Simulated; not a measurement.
# Rh4Y2, r2SCAN +U: a self-consistent calculation at fixed positions

Program: an electronic-structure code (development build), plane waves with its own PAW datasets. The cell is strained, with displaced atoms. It was generated, and needn't be a real material.

## Input

Lengths are in Å, energies in eV and positions fractional. Keys for the starting density, mixing and convergence are left out.

```yaml
crystal:
  lattice:
    - [0.043785, 3.82168, 3.801965]
    - [3.818338, 0.055267, 3.790483]
    - [3.817317, 3.809178, 0.056288]
  atoms:
    - { symbol: Rh, position: [0.617993, 0.646206, 0.605474] }
    - { symbol: Rh, position: [0.11681, 0.609746, 0.621702] }
    - { symbol: Rh, position: [0.63171, 0.597428, 0.132862] }
    - { symbol: Rh, position: [0.641136, 0.136963, 0.621348] }
    - { symbol: "Y", position: [0.998764, 0.993448, 0.998719] }
    - { symbol: "Y", position: [0.238271, 0.252957, 0.257036] }
kpoints:
  mp_grid: { grid: [4, 4, 4], shift: [0.5, 0.0, 0.5] }
magnetization:
  spin_polarized: false
scf:
  occupations: { method: fermi_dirac }
  lower_state_search: "off"
hamiltonian:
  pseudopotentials: { kind: paw }
  xc: r2scan
  hubbard:
    projectors: all-electron-ortho-atomic
    sites: [{ species: "Y", l: d, u_eff: 6.35 }]
basis:
  ecutwfc: 500
```

## Result

- Free energy: -33375.5368 eV per cell, -5562.5895 eV per atom (its zero depends on the PAW datasets)
- Energy extrapolated to zero smearing: -33375.4875 eV per cell
- Valence electrons: 90
- k-points at the start of the run: 32
- Spin: not polarised

Electrons near each atom are the smooth valence density's integral over a sphere (radii in Å: Rh 1.40, Y 1.40). The spheres may overlap, only waves up to 11 Å⁻¹ are summed, and the values aren't ionic charges.

| Atom | Electrons |
|---|---|
| Rh 1 | 16.46 |
| Rh 2 | 16.47 |
| Rh 3 | 16.48 |
| Rh 4 | 16.48 |
| Y 5 | 8.73 |
| Y 6 | 8.74 |

Eigenvalues of the Hubbard occupation matrices (for one spin):

- Y 5 4d: 0.13 0.13 0.15 0.18 0.20
- Y 6 4d: 0.14 0.14 0.15 0.18 0.20

Long-wave Fourier components of the smooth valence density, as its integral over the cell times exp(-iG·r), in electrons:

| h k l | d, Å | Re | Im |
|---|---|---|---|
| 1 1 1 | 4.429 | -11.3 | -12.0 |
| 1 0 0 | 4.362 | -9.96 | 13.5 |
| 0 1 0 | 4.344 | -13.9 | 10.0 |
| 0 0 1 | 4.342 | -14.3 | 9.92 |
| 0 1 1 | 3.796 | 0.44 | 0.69 |
| 1 0 1 | 3.787 | 1.35 | 0.04 |
| 1 1 0 | 3.767 | 0.88 | -0.22 |
| 1 1 2 | 2.696 | 8.74 | -1.17 |
| 2 1 1 | 2.695 | 8.79 | -4.32 |
| 1 2 1 | 2.690 | 8.55 | 8.63 |
| 1 -1 0 | 2.666 | 8.38 | 0.63 |
| 1 0 -1 | 2.658 | 8.64 | -1.78 |
| 0 1 -1 | 2.647 | 8.61 | -2.65 |
| 1 2 2 | 2.305 | 13.5 | -16.3 |

This state isn't known to be the ground state.
